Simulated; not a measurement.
# InAu2Pr, PBE: a self-consistent calculation at fixed positions

Program: an electronic-structure code (development build), plane waves with its own PAW datasets. The cell is strained, with displaced atoms. It was generated, and needn't be a real material.

## Input

Lengths are in Å, energies in eV and positions fractional. Keys for the starting density, mixing and convergence are left out.

```yaml
crystal:
  lattice:
    - [0.132859, 3.605605, 3.609589]
    - [3.563624, 0.146995, 3.595453]
    - [3.675626, 3.703472, 0.034993]
  atoms:
    - { symbol: In, position: [0.982152, 0.980633, 0.989065] }
    - { symbol: Au, position: [0.305126, 0.227894, 0.262968] }
    - { symbol: Au, position: [0.700187, 0.804274, 0.726623] }
    - { symbol: Pr, position: [0.486592, 0.485801, 0.545134] }
kpoints:
  mp_grid: { grid: [5, 5, 4], shift: [0.0, 0.0, 0.0] }
magnetization:
  spin_polarized: false
scf:
  occupations: { method: fermi_dirac }
  lower_state_search: "off"
hamiltonian:
  pseudopotentials: { kind: paw }
  xc: pbe
basis:
  ecutwfc: 420
```

## Result

- Free energy: -38832.8240 eV per cell, -9708.2060 eV per atom (its zero depends on the PAW datasets)
- Energy extrapolated to zero smearing: -38832.5980 eV per cell
- Valence electrons: 64
- k-points at the start of the run: 51
- Spin: not polarised

Electrons near each atom are the smooth valence density's integral over a sphere (radii in Å: In 1.40, Au 1.40, Pr 1.40). The spheres may overlap, only waves up to 11 Å⁻¹ are summed, and the values aren't ionic charges.

| Atom | Electrons |
|---|---|
| In 1 | 11.46 |
| Au 2 | 17.89 |
| Au 3 | 17.89 |
| Pr 4 | 10.47 |

Long-wave Fourier components of the smooth valence density, as its integral over the cell times exp(-iG·r), in electrons:

| h k l | d, Å | Re | Im |
|---|---|---|---|
| 1 1 1 | 4.246 | 6.99 | 3.28 |
| 0 0 1 | 4.192 | -1.58 | 2.84 |
| 1 0 0 | 4.040 | -7.84 | 0.54 |
| 0 1 0 | 4.019 | 8.30 | -0.26 |
| 1 1 0 | 3.585 | -11.3 | 6.39 |
| 1 0 1 | 3.575 | -8.91 | -0.23 |
| 0 1 1 | 3.547 | -11.2 | 2.09 |
| 1 1 2 | 2.609 | 29.5 | -0.33 |
| 2 1 1 | 2.548 | 27.1 | 0.73 |
| 1 2 1 | 2.528 | 29.2 | -1.12 |
| 1 0 -1 | 2.515 | 29.2 | 0.83 |
| 0 1 -1 | 2.514 | 28.3 | -0.61 |
| 1 -1 0 | 2.436 | 25.7 | 1.26 |
| 2 1 2 | 2.206 | -8.12 | 4.19 |

This state isn't known to be the ground state.
